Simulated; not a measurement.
# Zn2Te2Ca, r2SCAN: a self-consistent calculation at fixed positions

Program: an electronic-structure code (development build), plane waves with its own PAW datasets. The cell is a known structure type with other elements put in, at an estimated volume, with no exact symmetry. It was generated, and needn't be a real material.

## Input

Lengths are in Å, energies in eV and positions fractional. Keys for the starting density, mixing and convergence are left out.

```yaml
crystal:
  lattice:
    - [2.24527611, 3.95873617, -0.06588614]
    - [-2.46327156, 4.08459579, -0.1809671]
    - [0.19482189, -0.24127559, 7.6533694]
  atoms:
    - { symbol: Zn, position: [0.349806, 0.297185, 0.623076] }
    - { symbol: Zn, position: [0.623868, 0.66594, 0.352417] }
    - { symbol: Te, position: [0.322961, 0.348852, 0.262219] }
    - { symbol: Te, position: [0.675049, 0.67362, 0.727171] }
    - { symbol: Ca, position: [0.001322, 0.041615, 0.008581] }
kpoints:
  mp_grid: { grid: [5, 4, 3], shift: [0.5, 0.5, 0.5] }
magnetization:
  spin_polarized: false
scf:
  occupations: { method: fermi_dirac, width: 0.141 }
  lower_state_search: "off"
hamiltonian:
  pseudopotentials: { kind: paw }
  xc: r2scan
basis:
  ecutwfc: 500
```

## Result

- Free energy: -22464.6620 eV per cell, -4492.9324 eV per atom (its zero depends on the PAW datasets)
- Energy extrapolated to zero smearing: -22464.5647 eV per cell
- Valence electrons: 66
- k-points at the start of the run: 30
- Spin: not polarised

Electrons near each atom are the smooth valence density's integral over a sphere (radii in Å: Zn 1.40, Te 1.40, Ca 1.40). The spheres may overlap, only waves up to 11 Å⁻¹ are summed, and the values aren't ionic charges.

| Atom | Electrons |
|---|---|
| Zn 1 | 11.10 |
| Zn 2 | 11.17 |
| Te 3 | 14.20 |
| Te 4 | 14.12 |
| Ca 5 | 8.32 |

Long-wave Fourier components of the smooth valence density, as its integral over the cell times exp(-iG·r), in electrons:

| h k l | d, Å | Re | Im |
|---|---|---|---|
| 0 0 1 | 7.636 | -9.21 | -1.73 |
| 0 1 0 | 4.149 | -13.4 | -1.81 |
| 1 1 0 | 4.012 | -13.9 | -2.68 |
| 1 0 0 | 3.967 | -16.1 | -1.17 |
| 0 0 2 | 3.818 | -17.9 | -2.58 |
| 0 1 -1 | 3.763 | 18.5 | -3.74 |
| 1 1 -1 | 3.643 | 6.83 | 2.47 |
| 0 1 1 | 3.539 | 6.12 | 2.00 |
| 1 0 1 | 3.535 | 6.32 | 1.81 |
| 1 0 -1 | 3.506 | 23.6 | -0.28 |
| 1 1 1 | 3.467 | 18.0 | -4.51 |
| 0 1 -2 | 2.918 | 27.2 | -2.26 |
| 1 1 -2 | 2.853 | 3.97 | -3.10 |
| 1 0 2 | 2.765 | 5.67 | -2.33 |

This state isn't known to be the ground state.
